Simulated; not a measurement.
# WBr6, PBE with spin-orbit coupling: a self-consistent calculation at fixed positions

Program: an electronic-structure code (development build), plane waves with its own PAW datasets. The cell is a known structure type with other elements put in, at an estimated volume. It was generated, and needn't be a real material.

## Input

Lengths are in Å, energies in eV and positions fractional. Keys for the starting density, mixing and convergence are left out.

```yaml
crystal:
  lattice:
    - [3.18038, 5.508577, 0.0]
    - [-3.18038, 5.508577, 0.0]
    - [-3.18038, 1.836189, 5.809104]
  atoms:
    - { symbol: W, position: [0.0, 0.0, 0.0], spin: 1, spin_axis: [-0.46276, 0.26718, 0.84526] }
    - { symbol: Br, position: [0.375, 0.84, 0.24] }
    - { symbol: Br, position: [0.785, 0.135, 0.24] }
    - { symbol: Br, position: [0.08, 0.545, 0.24] }
    - { symbol: Br, position: [0.625, 0.16, 0.76] }
    - { symbol: Br, position: [0.215, 0.865, 0.76] }
    - { symbol: Br, position: [0.92, 0.455, 0.76] }
kpoints:
  mp_grid: { grid: [4, 4, 3], shift: [0.0, 0.5, 0.5] }
magnetization:
  noncollinear: true
  spin_orbit: true
scf:
  occupations: { method: methfessel_paxton, width: 0.2693 }
hamiltonian:
  pseudopotentials: { kind: paw_fr }
  xc: pbe
basis:
  ecutwfc: 420
```

## Result

- Free energy: -27112.8483 eV per cell, -3873.2640 eV per atom (its zero depends on the PAW datasets)
- Energy extrapolated to zero smearing: -27112.8498 eV per cell
- Valence electrons: 56
- k-points at the start of the run: 24
- Spin: spinor wavefunctions, with every site's spin moment under 0.01 μB

Electrons near each atom are the smooth valence density's integral over a sphere (radii in Å: W 1.40, Br 1.40). The spheres may overlap, only waves up to 11 Å⁻¹ are summed, and the values aren't ionic charges.

| Atom | Electrons |
|---|---|
| W 1 | 12.90 |
| Br 2 | 6.20 |
| Br 3 | 6.20 |
| Br 4 | 6.20 |
| Br 5 | 6.20 |
| Br 6 | 6.20 |
| Br 7 | 6.20 |

Long-wave Fourier components of the smooth valence density, as its integral over the cell times exp(-iG·r), in electrons:

| h k l | d, Å | Re | Im |
|---|---|---|---|
| 0 0 1 | 5.809 | 13.5 | 0.00 |
| 0 1 1 | 5.252 | 14.9 | 0.00 |
| 1 0 0 | 5.252 | 14.9 | 0.00 |
| 1 1 0 | 5.252 | 14.9 | 0.00 |
| 0 1 0 | 4.656 | 12.5 | 0.00 |
| 1 0 -1 | 4.656 | 12.5 | 0.00 |
| 1 1 1 | 4.656 | 12.5 | 0.00 |
| 1 1 -1 | 3.417 | 6.81 | 0.00 |
| 0 1 2 | 3.417 | 6.82 | 0.00 |
| 1 0 1 | 3.417 | 6.81 | 0.00 |
| 1 -1 -1 | 3.180 | -1.11 | 0.00 |
| 1 2 1 | 3.180 | -1.11 | 0.00 |
| 2 1 0 | 3.180 | -1.11 | 0.00 |
| 0 1 -1 | 2.945 | 5.00 | 0.00 |

This state isn't known to be the ground state.
